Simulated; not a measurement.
# S8Cu4Cd2Ge2, r2SCAN: a self-consistent calculation at fixed positions

Program: an electronic-structure code (development build), plane waves with its own PAW datasets. The cell is strained, with displaced atoms. It was generated, and needn't be a real material.

## Input

Lengths are in Å, energies in eV and positions fractional. Keys for the starting density, mixing and convergence are left out.

```yaml
crystal:
  lattice:
    - [7.85971, 0.124551, -0.094564]
    - [0.106141, 6.582307, -0.116943]
    - [-0.077439, -0.112376, 6.325975]
  atoms:
    - { symbol: S, position: [0.229677, 0.345814, 0.358703] }
    - { symbol: S, position: [0.275932, 0.655507, 0.852956] }
    - { symbol: S, position: [0.772155, 0.347928, 0.354141] }
    - { symbol: S, position: [0.72607, 0.657737, 0.857767] }
    - { symbol: S, position: [0.005839, 0.199487, 0.842637] }
    - { symbol: S, position: [0.502116, 0.797056, 0.337202] }
    - { symbol: Cu, position: [0.256357, 0.32372, 0.993982] }
    - { symbol: Cu, position: [0.251427, 0.682303, 0.5027] }
    - { symbol: Cu, position: [0.746356, 0.318945, 0.00229] }
    - { symbol: Cu, position: [0.751164, 0.673182, 0.498359] }
    - { symbol: S, position: [0.001564, 0.84986, 0.395598] }
    - { symbol: S, position: [0.500369, 0.144356, 0.885731] }
    - { symbol: Cd, position: [0.004351, 0.852781, 0.00429] }
    - { symbol: Cd, position: [0.500637, 0.15254, 0.499361] }
    - { symbol: Ge, position: [0.996252, 0.184503, 0.489285] }
    - { symbol: Ge, position: [0.502094, 0.819503, 0.984279] }
kpoints:
  mp_grid: { grid: [3, 3, 3], shift: [0.5, 0.5, 0.0] }
magnetization:
  spin_polarized: false
scf:
  occupations: { method: methfessel_paxton, width: 0.0971 }
  lower_state_search: "off"
hamiltonian:
  pseudopotentials: { kind: paw }
  xc: r2scan
basis:
  ecutwfc: 500
```

## Result

- Free energy: -58921.5661 eV per cell, -3682.5979 eV per atom (its zero depends on the PAW datasets)
- Energy extrapolated to zero smearing: -58921.5661 eV per cell
- Valence electrons: 192
- k-points at the start of the run: 14
- Spin: not polarised

Electrons near each atom are the smooth valence density's integral over a sphere (radii in Å: S 1.32, Cu 1.40, Cd 1.40, Ge 1.40). The spheres may overlap, only waves up to 11 Å⁻¹ are summed, and the values aren't ionic charges.

| Atom | Electrons |
|---|---|
| S 1 | 5.39 |
| S 2 | 5.47 |
| S 3 | 5.49 |
| S 4 | 5.47 |
| S 5 | 5.47 |
| S 6 | 5.46 |
| Cu 7 | 18.63 |
| Cu 8 | 18.68 |
| Cu 9 | 18.62 |
| Cu 10 | 18.65 |
| S 11 | 5.46 |
| S 12 | 5.49 |
| Cd 13 | 18.67 |
| Cd 14 | 18.70 |
| Ge 15 | 13.25 |
| Ge 16 | 13.36 |

Long-wave Fourier components of the smooth valence density, as the integral over the cell of the density times exp(-iG·r), in electrons:

| h k l | d, Å | Re | Im |
|---|---|---|---|
| 1 0 0 | 7.855 | -1.43 | -0.13 |
| 0 1 0 | 6.577 | -1.66 | -0.31 |
| 0 0 1 | 6.322 | -0.15 | 0.55 |
| 1 1 0 | 5.122 | 1.65 | 2.74 |
| 1 0 -1 | 4.982 | 3.94 | 2.04 |
| 1 -1 0 | 4.967 | -0.22 | -3.82 |
| 1 0 1 | 4.870 | 7.22 | -2.99 |
| 0 1 -1 | 4.639 | 2.15 | -13.7 |
| 0 1 1 | 4.480 | -0.03 | -13.7 |
| 1 1 -1 | 4.065 | 8.10 | 2.64 |
| 1 -1 1 | 3.928 | 7.33 | 0.06 |
| 2 0 0 | 3.928 | -11.2 | 0.04 |
| 1 1 1 | 3.900 | 7.91 | -0.10 |
| 1 -1 -1 | 3.884 | 9.86 | 0.88 |

This state isn't known to be the ground state.
